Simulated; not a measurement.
# PtO2Cu3, a composed functional: a self-consistent calculation at fixed positions

Program: an electronic-structure code (development build), plane waves with its own PAW datasets. The cell is a known structure type with other elements put in, at an estimated volume. It was generated, and needn't be a real material.

## Input

Lengths are in Å, energies in eV and positions fractional. Keys for the starting density, mixing and convergence are left out.

```yaml
crystal:
  lattice:
    - [2.32822715, 4.03260546, 0.0]
    - [-2.32822715, 4.03260546, 0.0]
    - [0.0, 0.0, 4.82674793]
  atoms:
    - { symbol: Pt, position: [0.0, 0.0, 0.5] }
    - { symbol: O, position: [0.3333, 0.3334, 0.19] }
    - { symbol: O, position: [0.6667, 0.6666, 0.81] }
    - { symbol: Cu, position: [0.5, 0.0, 0.0], spin: 1.0 }
    - { symbol: Cu, position: [0.5, 0.5, 0.0], spin: 1.0 }
    - { symbol: Cu, position: [0.0, 0.5, 0.0], spin: 1.0 }
kpoints:
  mp_grid: { grid: [3, 3, 2], shift: [0, 0, 0] }
magnetization:
  spin_polarized: true
scf:
  occupations: { method: cold, width: 0.0238 }
hamiltonian:
  pseudopotentials: { kind: paw }
  xc:
    exchange: pbe
    correlation: pbe
    exx: { coeff: 0.127, omega: 0.257 }
basis:
  ecutwfc: 420
```

## Result

The hybrid ran on the mesh above. Its free energy and density were then corrected to a 5×5×4 mesh, by adding the change that a PBE run showed between the two meshes.

- Free energy: -33522.0631 eV per cell, -5587.0105 eV per atom (its zero depends on the PAW datasets)
- Valence electrons: 87
- k-points at the start of the run: 8
- Spin: collinear, with every site's spin moment under 0.01 μB

Electrons near each atom are the smooth valence density's integral over a sphere (radii in Å: Pt 1.40, O 0.95, Cu 1.40). The spheres may overlap, only waves up to 11 Å⁻¹ are summed, and the values aren't ionic charges.

| Atom | Electrons |
|---|---|
| Pt 1 | 16.58 |
| O 2 | 6.16 |
| O 3 | 6.16 |
| Cu 4 | 20.66 |
| Cu 5 | 20.67 |
| Cu 6 | 20.67 |

Long-wave Fourier components of the smooth valence density, as its integral over the cell times exp(-iG·r), in electrons:

| h k l | d, Å | Re | Im |
|---|---|---|---|
| 0 0 1 | 4.827 | 39.8 | 0.00 |
| 0 1 0 | 4.033 | -7.74 | 0.00 |
| 1 1 0 | 4.033 | -7.73 | 0.00 |
| 1 0 0 | 4.033 | -7.73 | 0.00 |
| 0 1 1 | 3.095 | -34.8 | 0.00 |
| 0 1 -1 | 3.095 | -20.2 | 0.00 |
| 1 0 1 | 3.095 | -34.8 | 0.00 |
| 1 0 -1 | 3.095 | -20.2 | 0.00 |
| 1 1 1 | 3.095 | -20.2 | 0.00 |
| 1 1 -1 | 3.095 | -34.8 | 0.00 |
| 0 0 2 | 2.413 | 42.0 | 0.00 |
| 1 2 0 | 2.328 | 2.86 | 0.00 |
| 1 -1 0 | 2.328 | 2.86 | 0.00 |
| 2 1 0 | 2.328 | 2.86 | 0.00 |

This state isn't known to be the ground state.
